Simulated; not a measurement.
# Dy2Al2Si2O7, PBE: a self-consistent calculation at fixed positions

Program: an electronic-structure code (development build), plane waves with its own PAW datasets. The cell is a crystal's, with a point defect. It was generated, and needn't be a real material.

## Input

Lengths are in Å, energies in eV and positions fractional. Keys for the starting density, mixing and convergence are left out.

```yaml
crystal:
  lattice:
    - [5.092176, -0.003012, 0.001917]
    - [-2.548697, 4.383235, -0.006376]
    - [0.003229, -0.010537, 8.388189]
  atoms:
    - { symbol: Dy, position: [0.001468, 0.992778, 0.24066] }
    - { symbol: Dy, position: [0.992174, 0.989892, 0.748814] }
    - { symbol: Al, position: [0.340075, 0.660456, 0.04779] }
    - { symbol: Al, position: [0.641601, 0.309133, 0.548144] }
    - { symbol: Si, position: [0.329475, 0.663368, 0.425342] }
    - { symbol: Si, position: [0.662906, 0.326687, 0.938957] }
    - { symbol: O, position: [0.384818, 0.981463, 0.484075] }
    - { symbol: O, position: [0.426436, 0.391115, 0.992792] }
    - { symbol: O, position: [0.991835, 0.397529, 0.490841] }
    - { symbol: O, position: [0.62665, 0.002548, 0.002424] }
    - { symbol: O, position: [0.607231, 0.613142, 0.491286] }
    - { symbol: O, position: [0.994892, 0.603353, 0.982391] }
    - { symbol: O, position: [0.31707, 0.654751, 0.238279] }
kpoints:
  mp_grid: { grid: [4, 4, 2], shift: [0.5, 0.0, 0.0] }
magnetization:
  spin_polarized: false
scf:
  occupations: { method: fermi_dirac }
  lower_state_search: "off"
hamiltonian:
  pseudopotentials: { kind: paw }
  xc: pbe
basis:
  ecutwfc: 420
```

## Result

- Free energy: -27532.1965 eV per cell, -2117.8613 eV per atom (its zero depends on the PAW datasets)
- Energy extrapolated to zero smearing: -27531.3698 eV per cell
- Valence electrons: 96
- k-points at the start of the run: 16
- Spin: not polarised

Electrons near each atom are the smooth valence density's integral over a sphere (radii in Å: Dy 1.40, Al 1.40, Si 1.40, O 0.95). The spheres may overlap, only waves up to 11 Å⁻¹ are summed, and the values aren't ionic charges.

| Atom | Electrons |
|---|---|
| Dy 1 | 17.92 |
| Dy 2 | 17.89 |
| Al 3 | 5.78 |
| Al 4 | 4.81 |
| Si 5 | 7.60 |
| Si 6 | 7.06 |
| O 7 | 6.02 |
| O 8 | 6.05 |
| O 9 | 5.91 |
| O 10 | 5.94 |
| O 11 | 5.90 |
| O 12 | 5.93 |
| O 13 | 6.02 |

Long-wave Fourier components of the smooth valence density, as its integral over the cell times exp(-iG·r), in electrons:

| h k l | d, Å | Re | Im |
|---|---|---|---|
| 0 0 1 | 8.388 | 1.49 | -6.27 |
| 1 -1 0 | 4.405 | 19.0 | 2.70 |
| 1 0 0 | 4.401 | 19.5 | -2.52 |
| 0 1 0 | 4.382 | 19.0 | 6.40 |
| 0 0 2 | 4.194 | -0.72 | 2.39 |
| 1 -1 1 | 3.903 | 7.19 | 1.35 |
| 1 0 -1 | 3.898 | 7.51 | -0.48 |
| 1 -1 -1 | 3.897 | -4.65 | -4.39 |
| 1 0 1 | 3.896 | -7.09 | 4.87 |
| 0 1 -1 | 3.888 | -5.22 | -3.84 |
| 0 1 1 | 3.880 | 6.10 | 0.52 |
| 1 -1 2 | 3.040 | -28.0 | -6.23 |
| 1 0 -2 | 3.037 | -30.0 | 6.70 |
| 1 0 2 | 3.035 | -30.2 | 3.39 |

This state isn't known to be the ground state.
